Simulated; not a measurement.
# Ho2Ag3, r2SCAN: a self-consistent calculation at fixed positions

Program: an electronic-structure code (development build), plane waves with its own PAW datasets. The cell is a crystal's, with a point defect. It was generated, and needn't be a real material.

## Input

Lengths are in Å, energies in eV and positions fractional. Keys for the starting density, mixing and convergence are left out.

```yaml
crystal:
  lattice:
    - [-2.543897, 4.154365, 4.177168]
    - [5.009734, 0.063237, -0.110739]
    - [2.647043, 4.10395, -4.06388]
  atoms:
    - { symbol: Ho, position: [0.285617, 0.036105, 0.18839] }
    - { symbol: Ho, position: [0.693371, 0.949339, 0.796164] }
    - { symbol: Ag, position: [0.241437, 0.343769, 0.554426] }
    - { symbol: Ag, position: [0.909843, 0.307545, 0.215513] }
    - { symbol: Ag, position: [0.025797, 0.601334, 0.813312] }
kpoints:
  mp_grid: { grid: [3, 4, 3], shift: [0.5, 0.5, 0.5] }
magnetization:
  spin_polarized: false
scf:
  occupations: { method: fermi_dirac, width: 0.0424 }
  lower_state_search: standard
hamiltonian:
  pseudopotentials: { kind: paw }
  xc: r2scan
basis:
  ecutwfc: 500
```

## Result

- Free energy: -45466.3477 eV per cell, -9093.2695 eV per atom (its zero depends on the PAW datasets)
- Energy extrapolated to zero smearing: -45466.1810 eV per cell
- Valence electrons: 99
- k-points at the start of the run: 18
- Spin: not polarised

Electrons near each atom are the smooth valence density's integral over a sphere (radii in Å: Ho 1.40, Ag 1.40). The spheres may overlap, only waves up to 11 Å⁻¹ are summed, and the values aren't ionic charges.

| Atom | Electrons |
|---|---|
| Ho 1 | 18.73 |
| Ho 2 | 18.73 |
| Ag 3 | 17.97 |
| Ag 4 | 18.12 |
| Ag 5 | 18.11 |

Long-wave Fourier components of the smooth valence density, as its integral over the cell times exp(-iG·r), in electrons:

| h k l | d, Å | Re | Im |
|---|---|---|---|
| 1 0 0 | 5.873 | 21.6 | -11.2 |
| 0 0 1 | 5.708 | 6.17 | 5.28 |
| 1 -1 -1 | 4.349 | -1.49 | -13.9 |
| 0 1 1 | 4.330 | -14.0 | 3.72 |
| 1 -1 0 | 4.231 | -14.2 | 11.4 |
| 0 1 0 | 4.178 | 4.83 | -16.4 |
| 1 0 1 | 4.127 | -8.78 | 13.0 |
| 1 0 -1 | 4.061 | 18.4 | 13.8 |
| 2 -1 -1 | 3.010 | -39.1 | 3.24 |
| 0 1 2 | 3.005 | -36.0 | -7.22 |
| 1 -1 -2 | 2.998 | 30.0 | 11.8 |
| 1 1 1 | 2.991 | -41.2 | -23.6 |
| 2 -1 0 | 2.983 | -42.1 | -14.7 |
| 2 0 0 | 2.937 | -17.7 | 3.01 |

This state isn't known to be the ground state.
